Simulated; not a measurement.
# B2Re, PBE: a self-consistent calculation at fixed positions

Program: an electronic-structure code (development build), plane waves with its own PAW datasets. The cell is a known structure type with other elements put in, at an estimated volume. It was generated, and needn't be a real material.

## Input

Lengths are in Å, energies in eV and positions fractional. Keys for the starting density, mixing and convergence are left out.

```yaml
crystal:
  lattice:
    - [0.0, 2.694569, 0.0]
    - [2.680856, 0.0, 0.0]
    - [1.340428, 1.347284, -3.289791]
  atoms:
    - { symbol: B, position: [0.339, 0.339, 0.322] }
    - { symbol: B, position: [0.661, 0.661, 0.678] }
    - { symbol: Re, position: [0.0, 0.0, 0.0] }
kpoints:
  mp_grid: { grid: [7, 7, 6], shift: [0.0, 0.0, 0.5] }
magnetization:
  spin_polarized: false
scf:
  occupations: { method: fermi_dirac }
  lower_state_search: "off"
hamiltonian:
  pseudopotentials: { kind: paw }
  xc: pbe
basis:
  ecutwfc: 420
```

## Result

- Free energy: -11178.1687 eV per cell, -3726.0562 eV per atom (its zero depends on the PAW datasets)
- Energy extrapolated to zero smearing: -11178.1409 eV per cell
- Valence electrons: 21
- k-points at the start of the run: 147
- Spin: not polarised

Electrons near each atom are the smooth valence density's integral over a sphere (radii in Å: B 1.15, Re 1.40). The spheres may overlap, only waves up to 11 Å⁻¹ are summed, and the values aren't ionic charges.

| Atom | Electrons |
|---|---|
| B 1 | 3.43 |
| B 2 | 3.43 |
| Re 3 | 14.93 |

Long-wave Fourier components of the smooth valence density, as the integral over the cell of the density times exp(-iG·r), in electrons:

| h k l | d, Å | Re | Im |
|---|---|---|---|
| 0 0 1 | 3.290 | 7.66 | 0.00 |
| 1 0 0 | 2.494 | 5.54 | 0.00 |
| 1 0 1 | 2.494 | 5.54 | 0.00 |
| 0 1 0 | 2.483 | 5.51 | 0.00 |
| 0 1 1 | 2.483 | 5.51 | 0.00 |
| 1 1 1 | 1.901 | 4.93 | 0.00 |
| 1 -1 0 | 1.901 | 4.92 | 0.00 |
| 1 0 2 | 1.701 | 3.57 | 0.00 |
| 1 0 -1 | 1.701 | 3.56 | 0.00 |
| 0 1 2 | 1.698 | 3.54 | 0.00 |
| 0 1 -1 | 1.698 | 3.54 | 0.00 |
| 1 -1 1 | 1.646 | 2.79 | 0.00 |
| 1 1 0 | 1.646 | 2.79 | 0.00 |
| 1 1 2 | 1.646 | 2.79 | 0.00 |

This state isn't known to be the ground state.
